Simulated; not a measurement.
# Ca6Gd2Tl4, PBE: a self-consistent calculation at fixed positions

Program: an electronic-structure code (development build), plane waves with its own PAW datasets. The cell is a known structure type with other elements put in, at an estimated volume. It was generated, and needn't be a real material.

## Input

Lengths are in Å, energies in eV and positions fractional. Keys for the starting density, mixing and convergence are left out.

```yaml
crystal:
  lattice:
    - [2.54822523, 4.41365835, 0.0]
    - [7.64467568, -4.41365835, 0.0]
    - [0.0, 0.0, 8.08582184]
  atoms:
    - { symbol: Ca, position: [0.0, 0.3333, 0.643] }
    - { symbol: Ca, position: [0.5, 0.8333, 0.643] }
    - { symbol: Ca, position: [0.0, 0.6667, 0.357] }
    - { symbol: Ca, position: [0.5, 0.1667, 0.357] }
    - { symbol: Ca, position: [0.0, 0.0, 0.5] }
    - { symbol: Ca, position: [0.5, 0.5, 0.5] }
    - { symbol: Gd, position: [0.0, 0.0, 0.0], spin: 7.0 }
    - { symbol: Gd, position: [0.5, 0.5, 0.0], spin: -7.0 }
    - { symbol: Tl, position: [0.0, 0.3333, 0.24612] }
    - { symbol: Tl, position: [0.5, 0.8333, 0.24612] }
    - { symbol: Tl, position: [0.0, 0.6667, 0.75388] }
    - { symbol: Tl, position: [0.5, 0.1667, 0.75388] }
kpoints:
  mp_grid: { grid: [4, 2, 3], shift: [0.0, 0.0, 0.0] }
magnetization:
  spin_polarized: true
scf:
  occupations: { method: fermi_dirac }
hamiltonian:
  pseudopotentials: { kind: paw }
  xc: pbe
basis:
  ecutwfc: 420
```

## Result

- Free energy: -75343.1534 eV per cell, -6278.5961 eV per atom (its zero depends on the PAW datasets)
- Energy extrapolated to zero smearing: -75342.9172 eV per cell
- Valence electrons: 148
- k-points at the start of the run: 12
- Spin: collinear
- Total spin moment of the cell: about 0.0 μB

Electrons near each atom are the smooth valence density's integral over a sphere (radii in Å: Ca 1.40, Gd 1.40, Tl 1.40). The spheres may overlap, only waves up to 11 Å⁻¹ are summed, and the values aren't ionic charges. The spin moments are the program's own, from other spheres that don't overlap.

| Atom | Electrons | Spin moment, μB |
|---|---|---|
| Ca 1 | 8.55 | 0.00 |
| Ca 2 | 8.55 | 0.00 |
| Ca 3 | 8.55 | 0.00 |
| Ca 4 | 8.55 | 0.00 |
| Ca 5 | 8.54 | 0.00 |
| Ca 6 | 8.54 | 0.00 |
| Gd 7 | 15.53 | 6.98 |
| Gd 8 | 15.53 | -6.98 |
| Tl 9 | 11.42 | 0.01 |
| Tl 10 | 11.42 | -0.01 |
| Tl 11 | 11.42 | 0.01 |
| Tl 12 | 11.42 | -0.01 |

Long-wave Fourier components of the smooth valence density, as its integral over the cell times exp(-iG·r), in electrons:

| h k l | d, Å | Re | Im |
|---|---|---|---|
| 0 0 1 | 8.086 | -6.53 | 0.00 |
| 1 1 0 | 4.414 | 7.65 | 0.00 |
| 1 -1 0 | 4.414 | 7.65 | 0.00 |
| 0 2 0 | 4.414 | 7.62 | 0.00 |
| 0 0 2 | 4.043 | -3.08 | 0.00 |
| 1 1 1 | 3.874 | 7.23 | 0.00 |
| 1 1 -1 | 3.874 | 31.6 | 0.00 |
| 1 -1 1 | 3.874 | 31.6 | 0.00 |
| 1 -1 -1 | 3.874 | 7.23 | 0.00 |
| 0 2 1 | 3.874 | 31.6 | 0.00 |
| 0 2 -1 | 3.874 | 7.25 | 0.00 |
| 1 1 2 | 2.981 | 27.8 | 0.00 |
| 1 1 -2 | 2.981 | 67.5 | 0.00 |
| 1 -1 2 | 2.981 | 67.5 | 0.00 |

This state isn't known to be the ground state.
